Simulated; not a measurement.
# Cs2F6HK, a composed functional: a self-consistent calculation at fixed positions

Program: an electronic-structure code (development build), plane waves with its own PAW datasets. The cell is a known structure type with other elements put in, at an estimated volume, with no exact symmetry. It was generated, and needn't be a real material.

## Input

Lengths are in Å, energies in eV and positions fractional. Keys for the starting density, mixing and convergence are left out.

```yaml
crystal:
  lattice:
    - [-0.00254007, 4.5835787, 4.55872066]
    - [4.51093255, -0.00591776, 4.56209836]
    - [4.48071047, 4.55673431, 0.02430431]
  atoms:
    - { symbol: Cs, position: [0.248155, 0.245069, 0.254227] }
    - { symbol: Cs, position: [0.754896, 0.749934, 0.747576] }
    - { symbol: F, position: [0.776893, 0.217676, 0.218692] }
    - { symbol: F, position: [0.219351, 0.779422, 0.216523] }
    - { symbol: F, position: [0.224703, 0.769013, 0.785154] }
    - { symbol: F, position: [0.769569, 0.224077, 0.78646] }
    - { symbol: F, position: [0.214549, 0.220496, 0.783151] }
    - { symbol: F, position: [0.771376, 0.779789, 0.221357] }
    - { symbol: H, position: [0.997354, 0.005317, 0.996483] }
    - { symbol: K, position: [0.496444, 0.502622, 0.503461] }
kpoints:
  mp_grid: { grid: [4, 4, 4], shift: [0.5, 0.5, 0.5] }
magnetization:
  spin_polarized: false
scf:
  occupations: { method: fermi_dirac }
  lower_state_search: "off"
hamiltonian:
  pseudopotentials: { kind: paw }
  xc: { exchange: r2scan, correlation: pbesol }
basis:
  ecutwfc: 500
```

## Result

- Free energy: -17820.1195 eV per cell, -1782.0120 eV per atom (its zero depends on the PAW datasets)
- Energy extrapolated to zero smearing: -17819.8354 eV per cell
- Valence electrons: 70
- k-points at the start of the run: 32
- Spin: not polarised

Electrons near each atom are the smooth valence density's integral over a sphere (radii in Å: Cs 1.40, F 0.96, H 0.66, K 1.40). The spheres may overlap, only waves up to 11 Å⁻¹ are summed, and the values aren't ionic charges.

| Atom | Electrons |
|---|---|
| Cs 1 | 6.68 |
| Cs 2 | 6.68 |
| F 3 | 6.57 |
| F 4 | 6.57 |
| F 5 | 6.58 |
| F 6 | 6.57 |
| F 7 | 6.57 |
| F 8 | 6.57 |
| H 9 | 0.21 |
| K 10 | 7.91 |

Long-wave Fourier components of the smooth valence density, as its integral over the cell times exp(-iG·r), in electrons:

| h k l | d, Å | Re | Im |
|---|---|---|---|
| 0 1 0 | 5.257 | 0.54 | 0.16 |
| 1 0 0 | 5.251 | 0.34 | 0.01 |
| 1 1 1 | 5.247 | 0.94 | 0.30 |
| 0 0 1 | 5.210 | 1.44 | 0.08 |
| 1 0 1 | 4.573 | 10.2 | 0.05 |
| 1 1 0 | 4.548 | 10.2 | 0.22 |
| 0 1 1 | 4.497 | 10.2 | -1.17 |
| 2 1 1 | 3.232 | 2.69 | -1.11 |
| 1 -1 0 | 3.218 | 2.42 | 0.58 |
| 0 1 -1 | 3.217 | 2.82 | 0.64 |
| 1 2 1 | 3.208 | 2.64 | -1.04 |
| 1 1 2 | 3.195 | 3.04 | -0.23 |
| 1 0 -1 | 3.188 | 2.60 | 0.01 |
| 2 0 1 | 2.759 | -6.92 | -0.32 |

This state isn't known to be the ground state.
